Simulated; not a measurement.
# IrPb2Li, PBE: a self-consistent calculation at fixed positions

Program: an electronic-structure code (development build), plane waves with its own PAW datasets. The cell is a known structure type with other elements put in, then strained and with its atoms displaced. It was generated, and needn't be a real material.

## Input

Lengths are in Å, energies in eV and positions fractional. Keys for the starting density, mixing and convergence are left out.

```yaml
crystal:
  lattice:
    - [-0.009489, 3.534013, 3.535321]
    - [3.550424, -0.008457, 3.534289]
    - [3.559358, 3.541915, -0.017391]
  atoms:
    - { symbol: Ir, position: [0.522002, 0.553293, 0.479248] }
    - { symbol: Pb, position: [0.164725, 0.223859, 0.336578] }
    - { symbol: Pb, position: [0.753468, 0.756401, 0.757345] }
    - { symbol: Li, position: [0.070647, 0.981383, 0.952932] }
kpoints:
  mp_grid: { grid: [5, 5, 5], shift: [0.0, 0.0, 0.5] }
magnetization:
  spin_polarized: false
scf:
  occupations: { method: fermi_dirac }
  lower_state_search: "off"
hamiltonian:
  pseudopotentials: { kind: paw }
  xc: pbe
basis:
  ecutwfc: 420
```

## Result

- Free energy: -35951.9264 eV per cell, -8987.9816 eV per atom (its zero depends on the PAW datasets)
- Energy extrapolated to zero smearing: -35951.8888 eV per cell
- Valence electrons: 48
- k-points at the start of the run: 63
- Spin: not polarised

Electrons near each atom are the smooth valence density's integral over a sphere (radii in Å: Ir 1.40, Pb 1.40, Li 1.40). The spheres may overlap, only waves up to 11 Å⁻¹ are summed, and the values aren't ionic charges.

| Atom | Electrons |
|---|---|
| Ir 1 | 15.77 |
| Pb 2 | 12.11 |
| Pb 3 | 12.03 |
| Li 4 | 2.65 |

Long-wave Fourier components of the smooth valence density, as its integral over the cell times exp(-iG·r), in electrons:

| h k l | d, Å | Re | Im |
|---|---|---|---|
| 0 0 1 | 4.111 | -15.2 | 0.37 |
| 1 0 0 | 4.098 | -5.53 | 2.17 |
| 0 1 0 | 4.097 | -7.90 | 4.56 |
| 1 1 1 | 4.084 | -12.3 | 4.16 |
| 0 1 1 | 3.560 | -3.72 | 2.48 |
| 1 1 0 | 3.543 | -3.28 | -11.0 |
| 1 0 1 | 3.542 | -3.93 | 0.29 |
| 1 0 -1 | 2.518 | 17.9 | 2.18 |
| 1 -1 0 | 2.511 | 21.0 | 2.97 |
| 0 1 -1 | 2.511 | 19.4 | 0.02 |
| 1 1 2 | 2.511 | 21.0 | -4.49 |
| 1 2 1 | 2.505 | 19.6 | -3.92 |
| 2 1 1 | 2.499 | 19.1 | -1.46 |
| 0 1 2 | 2.148 | -2.03 | -0.41 |

This state isn't known to be the ground state.
